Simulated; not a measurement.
# Pb2Br2F2, r2SCAN with spin-orbit coupling: a self-consistent calculation at fixed positions

Program: an electronic-structure code (development build), plane waves with its own PAW datasets. The cell is strained, with displaced atoms. It was generated, and needn't be a real material.

## Input

Lengths are in Å, energies in eV and positions fractional. Keys for the starting density, mixing and convergence are left out.

```yaml
crystal:
  lattice:
    - [4.198314, 0.002001, 0.00296]
    - [0.002001, 4.205275, 0.003242]
    - [0.005375, 0.005886, 7.622294]
  atoms:
    - { symbol: Pb, position: [0.97259, 0.525411, 0.185341] }
    - { symbol: Pb, position: [0.50975, 0.019533, 0.796512] }
    - { symbol: Br, position: [0.966226, 0.490289, 0.648147] }
    - { symbol: Br, position: [0.489712, 0.020782, 0.353236] }
    - { symbol: F, position: [0.510448, 0.475622, 0.990264] }
    - { symbol: F, position: [0.995306, 0.012769, 0.004334] }
kpoints:
  mp_grid: { grid: [4, 4, 3], shift: [0.5, 0.5, 0.0] }
magnetization:
  noncollinear: true
  spin_orbit: true
scf:
  occupations: { method: cold, width: 0.0156 }
hamiltonian:
  pseudopotentials: { kind: paw_fr }
  xc: r2scan
basis:
  ecutwfc: 500
```

## Result

- Free energy: -30977.8390 eV per cell, -5162.9732 eV per atom (its zero depends on the PAW datasets)
- Energy extrapolated to zero smearing: -30977.8390 eV per cell
- Valence electrons: 56
- k-points at the start of the run: 24
- Spin: spinor wavefunctions, with every site's spin moment under 0.01 μB

Electrons near each atom are the smooth valence density's integral over a sphere (radii in Å: Pb 1.40, Br 1.40, F 0.96). The spheres may overlap, only waves up to 11 Å⁻¹ are summed, and the values aren't ionic charges.

| Atom | Electrons |
|---|---|
| Pb 1 | 11.73 |
| Pb 2 | 11.75 |
| Br 3 | 6.10 |
| Br 4 | 6.09 |
| F 5 | 6.70 |
| F 6 | 6.70 |

Long-wave Fourier components of the smooth valence density, as its integral over the cell times exp(-iG·r), in electrons:

| h k l | d, Å | Re | Im |
|---|---|---|---|
| 0 0 1 | 7.622 | 14.6 | 0.73 |
| 0 1 0 | 4.205 | 0.09 | -1.96 |
| 1 0 0 | 4.198 | -0.22 | 3.48 |
| 0 0 2 | 3.811 | -4.05 | -1.13 |
| 0 1 1 | 3.684 | 1.26 | 8.94 |
| 0 1 -1 | 3.680 | -3.00 | -10.3 |
| 1 0 1 | 3.680 | 0.98 | -9.82 |
| 1 0 -1 | 3.675 | 1.02 | 11.7 |
| 1 1 0 | 2.973 | -9.22 | 0.84 |
| 1 -1 0 | 2.970 | -9.08 | -4.39 |
| 0 1 2 | 2.826 | 0.59 | 11.6 |
| 1 0 2 | 2.824 | 2.36 | -15.4 |
| 0 1 -2 | 2.822 | -2.39 | -13.9 |
| 1 0 -2 | 2.820 | -0.19 | 13.8 |

This state isn't known to be the ground state.
